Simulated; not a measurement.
# Ge2Ca2Ba, PBE with spin-orbit coupling: a self-consistent calculation at fixed positions

Program: an electronic-structure code (development build), plane waves with its own PAW datasets. The cell is a known structure type with other elements put in, at an estimated volume. It was generated, and needn't be a real material.

## Input

Lengths are in Å, energies in eV and positions fractional. Keys for the starting density, mixing and convergence are left out.

```yaml
crystal:
  lattice:
    - [0.0, 4.735819, 0.0]
    - [4.735819, 0.0, 0.0]
    - [2.36791, 2.36791, -5.790698]
  atoms:
    - { symbol: Ge, position: [0.38734, 0.38734, 0.22532] }
    - { symbol: Ge, position: [0.61266, 0.61266, 0.77468] }
    - { symbol: Ca, position: [0.75, 0.25, 0.5] }
    - { symbol: Ca, position: [0.25, 0.75, 0.5] }
    - { symbol: Ba, position: [0.0, 0.0, 0.0] }
kpoints:
  mp_grid: { grid: [4, 4, 3], shift: [0.5, 0.5, 0.5] }
magnetization:
  noncollinear: true
  spin_orbit: true
scf:
  occupations: { method: fermi_dirac }
hamiltonian:
  pseudopotentials: { kind: paw_fr }
  xc: pbe
basis:
  ecutwfc: 420
```

## Result

- Free energy: -18180.0451 eV per cell, -3636.0090 eV per atom (its zero depends on the PAW datasets)
- Energy extrapolated to zero smearing: -18179.9825 eV per cell
- Valence electrons: 58
- k-points at the start of the run: 16
- Spin: spinor wavefunctions, with every site's spin moment under 0.01 μB

Electrons near each atom are the smooth valence density's integral over a sphere (radii in Å: Ge 1.40, Ca 1.40, Ba 1.40). The spheres may overlap, only waves up to 11 Å⁻¹ are summed, and the values aren't ionic charges.

| Atom | Electrons |
|---|---|
| Ge 1 | 13.04 |
| Ge 2 | 13.04 |
| Ca 3 | 8.63 |
| Ca 4 | 8.63 |
| Ba 5 | 7.41 |

Long-wave Fourier components of the smooth valence density, as its integral over the cell times exp(-iG·r), in electrons:

| h k l | d, Å | Re | Im |
|---|---|---|---|
| 0 0 1 | 5.791 | -5.38 | 0.00 |
| 0 1 1 | 4.383 | -11.9 | 0.00 |
| 1 0 1 | 4.383 | -11.9 | 0.00 |
| 0 1 0 | 4.383 | -11.9 | 0.00 |
| 1 0 0 | 4.383 | -11.9 | 0.00 |
| 1 -1 0 | 3.349 | 12.4 | 0.00 |
| 1 1 1 | 3.349 | 12.4 | 0.00 |
| 0 1 2 | 2.992 | 13.8 | 0.00 |
| 0 1 -1 | 2.992 | 13.8 | 0.00 |
| 1 0 2 | 2.992 | 13.8 | 0.00 |
| 1 0 -1 | 2.992 | 13.8 | 0.00 |
| 1 1 0 | 2.899 | 17.0 | 0.00 |
| 1 1 2 | 2.899 | 17.0 | 0.00 |
| 1 -1 1 | 2.899 | 17.0 | 0.00 |

This state isn't known to be the ground state.
